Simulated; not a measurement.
# As8Pr4Ag4, r2SCAN: a self-consistent calculation at fixed positions

Program: an electronic-structure code (development build), plane waves with its own PAW datasets. The cell is strained, with displaced atoms. It was generated, and needn't be a real material.

## Input

Lengths are in Å, energies in eV and positions fractional. Keys for the starting density, mixing and convergence are left out.

```yaml
crystal:
  lattice:
    - [20.224567, 0.626041, -0.424185]
    - [0.119326, 4.035567, 0.073852]
    - [-0.082089, 0.074983, 3.848687]
  atoms:
    - { symbol: As, position: [0.991465, 0.291277, 0.188935] }
    - { symbol: As, position: [0.494258, 0.734113, 0.700777] }
    - { symbol: As, position: [0.487555, 0.297539, 0.313462] }
    - { symbol: As, position: [0.993554, 0.748104, 0.775418] }
    - { symbol: Pr, position: [0.121498, 0.235682, 0.725611] }
    - { symbol: Pr, position: [0.396139, 0.714152, 0.258972] }
    - { symbol: Pr, position: [0.616442, 0.268167, 0.851946] }
    - { symbol: Pr, position: [0.891413, 0.767044, 0.305778] }
    - { symbol: Ag, position: [0.235175, 0.252285, 0.257832] }
    - { symbol: Ag, position: [0.25714, 0.738518, 0.679713] }
    - { symbol: Ag, position: [0.747117, 0.226438, 0.249665] }
    - { symbol: Ag, position: [0.737612, 0.724626, 0.774391] }
    - { symbol: As, position: [0.349311, 0.275713, 0.688304] }
    - { symbol: As, position: [0.163779, 0.738961, 0.226113] }
    - { symbol: As, position: [0.832069, 0.286676, 0.776434] }
    - { symbol: As, position: [0.657032, 0.754281, 0.266714] }
kpoints:
  mp_grid: { grid: [1, 5, 5], shift: [0.0, 0.0, 0.5] }
magnetization:
  spin_polarized: false
scf:
  occupations: { method: fermi_dirac }
  lower_state_search: standard
hamiltonian:
  pseudopotentials: { kind: paw }
  xc: r2scan
basis:
  ecutwfc: 500
```

## Result

- Free energy: -97130.9643 eV per cell, -6070.6853 eV per atom (its zero depends on the PAW datasets)
- Energy extrapolated to zero smearing: -97130.3937 eV per cell
- Valence electrons: 248
- k-points at the start of the run: 13
- Spin: not polarised

Electrons near each atom are the smooth valence density's integral over a sphere (radii in Å: As 1.40, Pr 1.40, Ag 1.40). The spheres may overlap, only waves up to 11 Å⁻¹ are summed, and the values aren't ionic charges.

| Atom | Electrons |
|---|---|
| As 1 | 14.19 |
| As 2 | 14.35 |
| As 3 | 14.44 |
| As 4 | 14.25 |
| Pr 5 | 10.48 |
| Pr 6 | 10.82 |
| Pr 7 | 10.55 |
| Pr 8 | 10.55 |
| Ag 9 | 18.41 |
| Ag 10 | 18.32 |
| Ag 11 | 18.34 |
| Ag 12 | 18.40 |
| As 13 | 14.29 |
| As 14 | 14.53 |
| As 15 | 14.32 |
| As 16 | 14.51 |

Long-wave Fourier components of the smooth valence density, as the integral over the cell of the density times exp(-iG·r), in electrons:

| h k l | d, Å | Re | Im |
|---|---|---|---|
| 1 0 0 | 20.183 | -3.27 | 0.27 |
| 2 0 0 | 10.091 | -32.0 | 0.24 |
| 3 0 0 | 6.728 | 0.21 | -3.60 |
| 4 0 0 | 5.046 | 45.2 | 26.3 |
| 5 0 0 | 4.037 | 6.24 | 0.57 |
| 0 1 0 | 4.027 | -15.6 | 1.18 |
| 1 1 0 | 3.997 | 4.22 | -0.23 |
| 1 -1 0 | 3.904 | 3.89 | 4.11 |
| 0 0 1 | 3.844 | -8.19 | -2.55 |
| 2 1 0 | 3.823 | 6.88 | -2.14 |
| 1 0 -1 | 3.807 | 15.3 | 16.4 |
| 1 0 1 | 3.746 | 11.5 | 13.8 |
| 2 -1 0 | 3.664 | -16.0 | -7.76 |
| 2 0 -1 | 3.646 | 17.5 | -10.7 |

This state isn't known to be the ground state. Spin polarisation was switched off, and a magnetic state may lie much lower.
